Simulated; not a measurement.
# Pr4Hg4, PBE: a self-consistent calculation at fixed positions

Program: an electronic-structure code (development build), plane waves with its own PAW datasets. The cell is disordered. It was generated, and needn't be a real material.

## Input

Lengths are in Å, energies in eV and positions fractional. Keys for the starting density, mixing and convergence are left out.

```yaml
crystal:
  lattice:
    - [5.844357, 0.356366, 0.110142]
    - [0.70619, 5.68866, -1.168006]
    - [-0.33258, 0.677926, 6.574592]
  atoms:
    - { symbol: Pr, position: [0.139361, 0.803582, 0.596839] }
    - { symbol: Pr, position: [0.5195, 0.274522, 0.516321] }
    - { symbol: Pr, position: [0.498566, 0.364971, 0.023184] }
    - { symbol: Pr, position: [0.036511, 0.185691, 0.230936] }
    - { symbol: Hg, position: [0.013784, 0.697599, 0.040914] }
    - { symbol: Hg, position: [0.519334, 0.801564, 0.296239] }
    - { symbol: Hg, position: [0.704569, 0.67315, 0.753277] }
    - { symbol: Hg, position: [0.058841, 0.317954, 0.78696] }
kpoints:
  mp_grid: { grid: [3, 3, 3], shift: [0.5, 0.5, 0.0] }
magnetization:
  spin_polarized: false
scf:
  occupations: { method: fermi_dirac }
  lower_state_search: "off"
hamiltonian:
  pseudopotentials: { kind: paw }
  xc: pbe
basis:
  ecutwfc: 420
```

## Result

- Free energy: -82989.9261 eV per cell, -10373.7408 eV per atom (its zero depends on the PAW datasets)
- Energy extrapolated to zero smearing: -82989.0582 eV per cell
- Valence electrons: 132
- k-points at the start of the run: 14
- Spin: not polarised

Electrons near each atom are the smooth valence density's integral over a sphere (radii in Å: Pr 1.40, Hg 1.40). The spheres may overlap, only waves up to 11 Å⁻¹ are summed, and the values aren't ionic charges.

| Atom | Electrons |
|---|---|
| Pr 1 | 10.44 |
| Pr 2 | 10.53 |
| Pr 3 | 10.53 |
| Pr 4 | 10.49 |
| Hg 5 | 18.80 |
| Hg 6 | 18.66 |
| Hg 7 | 18.80 |
| Hg 8 | 18.84 |

Long-wave Fourier components of the smooth valence density, as its integral over the cell times exp(-iG·r), in electrons:

| h k l | d, Å | Re | Im |
|---|---|---|---|
| 0 0 1 | 6.581 | 9.23 | 8.70 |
| 1 0 0 | 5.765 | 7.53 | 2.11 |
| 0 1 0 | 5.729 | -16.2 | 15.3 |
| 0 1 -1 | 4.557 | -20.3 | 20.3 |
| 1 1 0 | 4.472 | -16.2 | -11.9 |
| 1 0 -1 | 4.351 | 26.0 | -15.2 |
| 1 0 1 | 4.322 | 13.1 | 17.3 |
| 0 1 1 | 4.118 | -7.52 | -15.9 |
| 1 1 -1 | 3.854 | -9.56 | 22.3 |
| 1 -1 0 | 3.750 | 10.5 | -0.37 |
| 1 1 1 | 3.561 | -3.90 | -0.94 |
| 1 -1 1 | 3.349 | 10.0 | 4.49 |
| 0 0 2 | 3.291 | -16.8 | -3.11 |
| 1 -1 -1 | 3.174 | -4.26 | -16.0 |

This state isn't known to be the ground state.
